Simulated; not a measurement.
# Mn2Cu, LDA: a self-consistent calculation at fixed positions

Program: an electronic-structure code (development build), plane waves with its own PAW datasets. The cell is a known structure type with other elements put in, at an estimated volume. It was generated, and needn't be a real material.

## Input

Lengths are in Å, energies in eV and positions fractional. Keys for the starting density, mixing and convergence are left out.

```yaml
crystal:
  lattice:
    - [2.67624644, 0.0, 0.0]
    - [-1.33812322, 2.3176974, 0.0]
    - [0.0, 0.0, 6.55530507]
  atoms:
    - { symbol: Mn, position: [0.0, 0.0, 0.0], spin: 3.67, spin_axis: [0.0, 0.0, 1.0] }
    - { symbol: Mn, position: [0.333333333, 0.666666667, 0.333333333], spin: 3.67, spin_axis: [1.0, 0.0, 0.0] }
    - { symbol: Cu, position: [0.666666667, 0.333333333, 0.666666667] }
kpoints:
  mp_grid: { grid: [8, 8, 3], shift: [0.0, 0.0, 0.5] }
magnetization:
  noncollinear: true
  spin_orbit: false
scf:
  occupations: { method: fermi_dirac }
hamiltonian:
  pseudopotentials: { kind: paw }
  xc: lda
basis:
  ecutwfc: 420
```

## Result

The moments were held by a constraint that the input above leaves out: spin_locking {"lock_directions": true}.

- Free energy: -14236.4904 eV per cell, -4745.4968 eV per atom (its zero depends on the PAW datasets)
- Energy extrapolated to zero smearing: -14236.4136 eV per cell
- Valence electrons: 49
- k-points at the start of the run: 25
- Spin: spinor wavefunctions
- Total spin moment of the cell: about (2.7, 0.0, 2.7) μB

Electrons near each atom are the smooth valence density's integral over a sphere (radii in Å: Mn 1.40, Cu 1.40). The spheres may overlap, only waves up to 11 Å⁻¹ are summed, and the values aren't ionic charges. The spin moments are the program's own, under a smooth weight round each atom that overlaps its neighbours', so an atom can show some of a neighbour's spin and they needn't add up to the total.

| Atom | Electrons | Spin moment (x, y, z), μB |
|---|---|---|
| Mn 1 | 14.50 | 0.02, 0.00, 2.41 |
| Mn 2 | 14.50 | 2.41, 0.00, 0.02 |
| Cu 3 | 18.61 | 0.07, 0.00, 0.07 |

Long-wave Fourier components of the smooth valence density, as its integral over the cell times exp(-iG·r), in electrons:

| h k l | d, Å | Re | Im |
|---|---|---|---|
| 0 0 1 | 6.555 | -2.04 | 3.54 |
| 0 0 2 | 3.278 | -2.10 | -3.64 |
| 0 1 0 | 2.318 | -2.03 | -3.51 |
| 1 0 0 | 2.318 | -2.03 | 3.51 |
| 1 -1 0 | 2.318 | -2.03 | -3.51 |
| 0 1 1 | 2.185 | 28.3 | 0.00 |
| 0 1 -1 | 2.185 | -2.01 | 3.48 |
| 1 0 1 | 2.185 | -2.01 | -3.48 |
| 1 0 -1 | 2.185 | 28.3 | 0.00 |
| 1 -1 1 | 2.185 | 28.3 | 0.00 |
| 1 -1 -1 | 2.185 | -2.01 | 3.48 |
| 0 0 3 | 2.185 | 28.4 | 0.00 |
| 0 1 2 | 1.892 | -1.88 | 3.26 |
| 0 1 -2 | 1.892 | 24.9 | 0.00 |
